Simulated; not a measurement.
# Mg4Se2, PBEsol with spin-orbit coupling: a self-consistent calculation at fixed positions

Program: an electronic-structure code (development build), plane waves with its own PAW datasets. The cell is a known structure type with other elements put in, at an estimated volume. It was generated, and needn't be a real material.

## Input

Lengths are in Å, energies in eV and positions fractional. Keys for the starting density, mixing and convergence are left out.

```yaml
crystal:
  lattice:
    - [0.0, 4.15329, 0.0]
    - [4.15329, 0.0, 0.0]
    - [2.076645, 2.076645, -7.277056]
  atoms:
    - { symbol: Mg, position: [0.5, 0.0, 0.0] }
    - { symbol: Mg, position: [0.0, 0.5, 0.0] }
    - { symbol: Mg, position: [0.334, 0.334, 0.332] }
    - { symbol: Mg, position: [0.666, 0.666, 0.668] }
    - { symbol: Se, position: [0.14, 0.14, 0.72] }
    - { symbol: Se, position: [0.86, 0.86, 0.28] }
kpoints:
  mp_grid: { grid: [5, 5, 3], shift: [0.0, 0.0, 0.5] }
magnetization:
  noncollinear: true
  spin_orbit: true
scf:
  occupations: { method: fermi_dirac }
hamiltonian:
  pseudopotentials: { kind: paw_fr }
  xc: pbesol
basis:
  ecutwfc: 420
```

## Result

- Free energy: -18499.9783 eV per cell, -3083.3297 eV per atom (its zero depends on the PAW datasets)
- Energy extrapolated to zero smearing: -18499.9338 eV per cell
- Valence electrons: 72
- k-points at the start of the run: 24
- Spin: spinor wavefunctions, with every site's spin moment under 0.01 μB

Electrons near each atom are the smooth valence density's integral over a sphere (radii in Å: Mg 1.40, Se 1.40). The spheres may overlap, only waves up to 11 Å⁻¹ are summed, and the values aren't ionic charges.

| Atom | Electrons |
|---|---|
| Mg 1 | 8.99 |
| Mg 2 | 8.99 |
| Mg 3 | 8.81 |
| Mg 4 | 8.81 |
| Se 5 | 15.01 |
| Se 6 | 15.01 |

Long-wave Fourier components of the smooth valence density, as its integral over the cell times exp(-iG·r), in electrons:

| h k l | d, Å | Re | Im |
|---|---|---|---|
| 0 0 1 | 7.277 | 3.84 | 0.00 |
| 0 1 0 | 3.994 | 8.10 | 0.00 |
| 0 1 1 | 3.994 | 8.10 | 0.00 |
| 1 0 0 | 3.994 | 8.10 | 0.00 |
| 1 0 1 | 3.994 | 8.10 | 0.00 |
| 0 0 2 | 3.639 | -15.1 | 0.00 |
| 0 1 2 | 3.155 | -5.39 | 0.00 |
| 0 1 -1 | 3.155 | -5.40 | 0.00 |
| 1 0 2 | 3.155 | -5.39 | 0.00 |
| 1 0 -1 | 3.155 | -5.40 | 0.00 |
| 1 1 1 | 2.937 | 21.6 | 0.00 |
| 1 -1 0 | 2.937 | 21.5 | 0.00 |
| 1 1 0 | 2.723 | -23.9 | 0.00 |
| 1 1 2 | 2.723 | -23.9 | 0.00 |

This state isn't known to be the ground state.
